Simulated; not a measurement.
# Sb2PrNi2, PBE: a self-consistent calculation at fixed positions

Program: an electronic-structure code (development build), plane waves with its own PAW datasets. The cell matches entry 1538982 of the Crystallography Open Database, at 0.980 times its volume per atom.

## Input

Lengths are in Å, energies in eV and positions fractional. Keys for the starting density, mixing and convergence are left out.

```yaml
crystal:
  lattice:
    - [0.0, 4.337192, 0.0]
    - [4.337192, 0.0, 0.0]
    - [2.168596, 2.168596, -4.918198]
  atoms:
    - { symbol: Sb, position: [0.375, 0.375, 0.25] }
    - { symbol: Sb, position: [0.625, 0.625, 0.75] }
    - { symbol: Pr, position: [0.0, 0.0, 0.0] }
    - { symbol: Ni, position: [0.75, 0.25, 0.5] }
    - { symbol: Ni, position: [0.25, 0.75, 0.5] }
kpoints:
  mp_grid: { grid: [5, 5, 4], shift: [0.5, 0.5, 0.5] }
magnetization:
  spin_polarized: false
scf:
  occupations: { method: fermi_dirac }
  lower_state_search: "off"
hamiltonian:
  pseudopotentials: { kind: paw }
  xc: pbe
basis:
  ecutwfc: 420
```

## Result

- Free energy: -31584.4817 eV per cell, -6316.8963 eV per atom (its zero depends on the PAW datasets)
- Energy extrapolated to zero smearing: -31584.2519 eV per cell
- Valence electrons: 79
- k-points at the start of the run: 30
- Spin: not polarised

Electrons near each atom are the smooth valence density's integral over a sphere (radii in Å: Sb 1.40, Pr 1.40, Ni 1.38). The spheres may overlap, only waves up to 11 Å⁻¹ are summed, and the values aren't ionic charges.

| Atom | Electrons |
|---|---|
| Sb 1 | 13.59 |
| Sb 2 | 13.59 |
| Pr 3 | 10.50 |
| Ni 4 | 17.87 |
| Ni 5 | 17.87 |

Long-wave Fourier components of the smooth valence density, as the integral over the cell of the density times exp(-iG·r), in electrons:

| h k l | d, Å | Re | Im |
|---|---|---|---|
| 0 0 1 | 4.918 | -23.1 | 0.00 |
| 0 1 0 | 3.969 | -7.52 | 0.00 |
| 0 1 1 | 3.969 | -7.52 | 0.00 |
| 1 0 0 | 3.969 | -7.52 | 0.00 |
| 1 0 1 | 3.969 | -7.52 | 0.00 |
| 1 1 1 | 3.067 | -3.85 | 0.00 |
| 1 -1 0 | 3.067 | -3.85 | 0.00 |
| 0 1 2 | 2.615 | 15.6 | 0.00 |
| 0 1 -1 | 2.615 | 15.6 | 0.00 |
| 1 0 2 | 2.615 | 15.6 | 0.00 |
| 1 0 -1 | 2.615 | 15.6 | 0.00 |
| 1 1 0 | 2.602 | 29.7 | 0.00 |
| 1 1 2 | 2.602 | 29.7 | 0.00 |
| 1 -1 1 | 2.602 | 29.7 | 0.00 |

This state isn't known to be the ground state. Spin polarisation was switched off, and a magnetic state may lie much lower.
